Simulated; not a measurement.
# V2Zr2Si2ZnSm, r2SCAN +U: a self-consistent calculation at fixed positions

Program: an electronic-structure code (development build), plane waves with its own PAW datasets. The cell is a stack of two films. It was generated, and needn't be a real material.

## Input

Lengths are in Å, energies in eV and positions fractional. Keys for the starting density, mixing and convergence are left out.

```yaml
crystal:
  lattice:
    - [3.534191, -0.04914, 0.05346]
    - [-0.04914, 3.523833, 0.043173]
    - [0.168049, 0.135714, 11.19068]
  atoms:
    - { symbol: V, position: [0.459137, 0.895779, 0.318263] }
    - { symbol: V, position: [0.963221, 0.373125, 0.319009] }
    - { symbol: Zr, position: [0.958395, 0.901249, 0.083197] }
    - { symbol: Zr, position: [0.45002, 0.378691, 0.5513] }
    - { symbol: Si, position: [0.95139, 0.879501, 0.486021] }
    - { symbol: Si, position: [0.461166, 0.37783, 0.153369] }
    - { symbol: Zn, position: [0.542728, 0.558673, 0.922631] }
    - { symbol: Sm, position: [0.057488, 0.081089, 0.75772] }
kpoints:
  mp_grid: { grid: [5, 5, 2], shift: [0.5, 0.5, 0.0] }
magnetization:
  spin_polarized: false
scf:
  occupations: { method: fermi_dirac }
hamiltonian:
  pseudopotentials: { kind: paw }
  xc: r2scan
  hubbard:
    projectors: all-electron-ortho-atomic
    sites:
      - { species: Sm, l: f, u_eff: 6.29 }
      - { species: V, l: d, u_eff: 4.3 }
basis:
  ecutwfc: 500
```

## Result

- Free energy: -27073.5766 eV per cell, -3384.1971 eV per atom (its zero depends on the PAW datasets)
- Energy extrapolated to zero smearing: -27073.4984 eV per cell
- Valence electrons: 86
- k-points at the start of the run: 26
- Spin: not polarised

Electrons near each atom are the smooth valence density's integral over a sphere (radii in Å: V 1.40, Zr 1.40, Si 1.40, Zn 1.40, Sm 1.40). The spheres may overlap, only waves up to 11 Å⁻¹ are summed, and the values aren't ionic charges.

| Atom | Electrons |
|---|---|
| V 1 | 12.58 |
| V 2 | 12.58 |
| Zr 3 | 10.23 |
| Zr 4 | 10.32 |
| Si 5 | 3.93 |
| Si 6 | 3.97 |
| Zn 7 | 11.35 |
| Sm 8 | 13.95 |

Eigenvalues of the Hubbard occupation matrices (for one spin):

- V 1 3d: 0.24 0.26 0.30 0.48 0.69
- V 2 3d: 0.25 0.28 0.29 0.47 0.68
- Sm 8 4f: 0.00 0.00 0.00 0.00 0.97 0.98 0.98

Long-wave Fourier components of the smooth valence density, as its integral over the cell times exp(-iG·r), in electrons:

| h k l | d, Å | Re | Im |
|---|---|---|---|
| 0 0 1 | 11.184 | -1.95 | -7.61 |
| 0 0 2 | 5.592 | -7.33 | 11.0 |
| 0 0 3 | 3.728 | 10.1 | 2.03 |
| 1 0 0 | 3.532 | 0.69 | -1.56 |
| 0 1 0 | 3.522 | 1.75 | -3.31 |
| 1 0 1 | 3.398 | 5.54 | 5.71 |
| 0 1 1 | 3.384 | 5.27 | 9.55 |
| 1 0 -1 | 3.339 | -1.22 | 4.07 |
| 0 1 -1 | 3.336 | -4.62 | 8.97 |
| 1 0 2 | 3.028 | -14.5 | -2.04 |
| 0 1 2 | 3.014 | -14.4 | 0.01 |
| 0 1 -2 | 2.947 | -10.8 | 11.8 |
| 1 0 -2 | 2.946 | -11.4 | 10.4 |
| 0 0 4 | 2.796 | 1.55 | -18.8 |

This state isn't known to be the ground state.
